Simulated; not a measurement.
# Nb2S2C, PBE: a self-consistent calculation at fixed positions

Program: an electronic-structure code (development build), plane waves with its own PAW datasets. The cell is disordered. It was generated, and needn't be a real material.

## Input

Lengths are in Å, energies in eV and positions fractional. Keys for the starting density, mixing and convergence are left out.

```yaml
crystal:
  lattice:
    - [3.921191, -1.024243, -0.298621]
    - [0.264139, 3.984196, 0.010393]
    - [-0.179144, -0.832329, 5.026638]
  atoms:
    - { symbol: Nb, position: [0.532462, 0.90081, 0.114428] }
    - { symbol: Nb, position: [0.9952, 0.53001, 0.365344] }
    - { symbol: S, position: [0.054456, 0.054527, 0.847386] }
    - { symbol: S, position: [0.865186, 0.51124, 0.849645] }
    - { symbol: C, position: [0.370503, 0.445303, 0.720214] }
kpoints:
  mp_grid: { grid: [5, 5, 4], shift: [0.5, 0.5, 0.0] }
magnetization:
  spin_polarized: false
scf:
  occupations: { method: fermi_dirac }
  lower_state_search: "off"
hamiltonian:
  pseudopotentials: { kind: paw }
  xc: pbe
basis:
  ecutwfc: 420
```

## Result

- Free energy: -11153.0627 eV per cell, -2230.6125 eV per atom (its zero depends on the PAW datasets)
- Energy extrapolated to zero smearing: -11152.9950 eV per cell
- Valence electrons: 42
- k-points at the start of the run: 51
- Spin: not polarised

Electrons near each atom are the smooth valence density's integral over a sphere (radii in Å: Nb 1.40, S 1.32, C 1.06). The spheres may overlap, only waves up to 11 Å⁻¹ are summed, and the values aren't ionic charges.

| Atom | Electrons |
|---|---|
| Nb 1 | 11.38 |
| Nb 2 | 11.26 |
| S 3 | 5.85 |
| S 4 | 5.97 |
| C 5 | 3.59 |

Long-wave Fourier components of the smooth valence density, as its integral over the cell times exp(-iG·r), in electrons:

| h k l | d, Å | Re | Im |
|---|---|---|---|
| 0 0 1 | 5.006 | 5.32 | -3.80 |
| 1 0 0 | 3.972 | 3.99 | 1.40 |
| 0 1 0 | 3.859 | -4.30 | 4.76 |
| 0 1 -1 | 3.360 | 4.42 | 3.05 |
| 1 0 -1 | 3.273 | -9.32 | 0.73 |
| 1 -1 0 | 3.097 | -8.36 | 2.67 |
| 1 0 1 | 2.972 | -4.81 | 2.87 |
| 0 1 1 | 2.822 | 12.7 | 1.12 |
| 1 -1 1 | 2.716 | 3.33 | 12.5 |
| 1 -1 -1 | 2.559 | -1.29 | -5.93 |
| 1 1 0 | 2.525 | -9.29 | -2.06 |
| 0 0 2 | 2.503 | -2.70 | 2.57 |
| 1 1 -1 | 2.437 | 0.31 | -11.3 |
| 0 1 -2 | 2.295 | 0.47 | 8.80 |

This state isn't known to be the ground state.
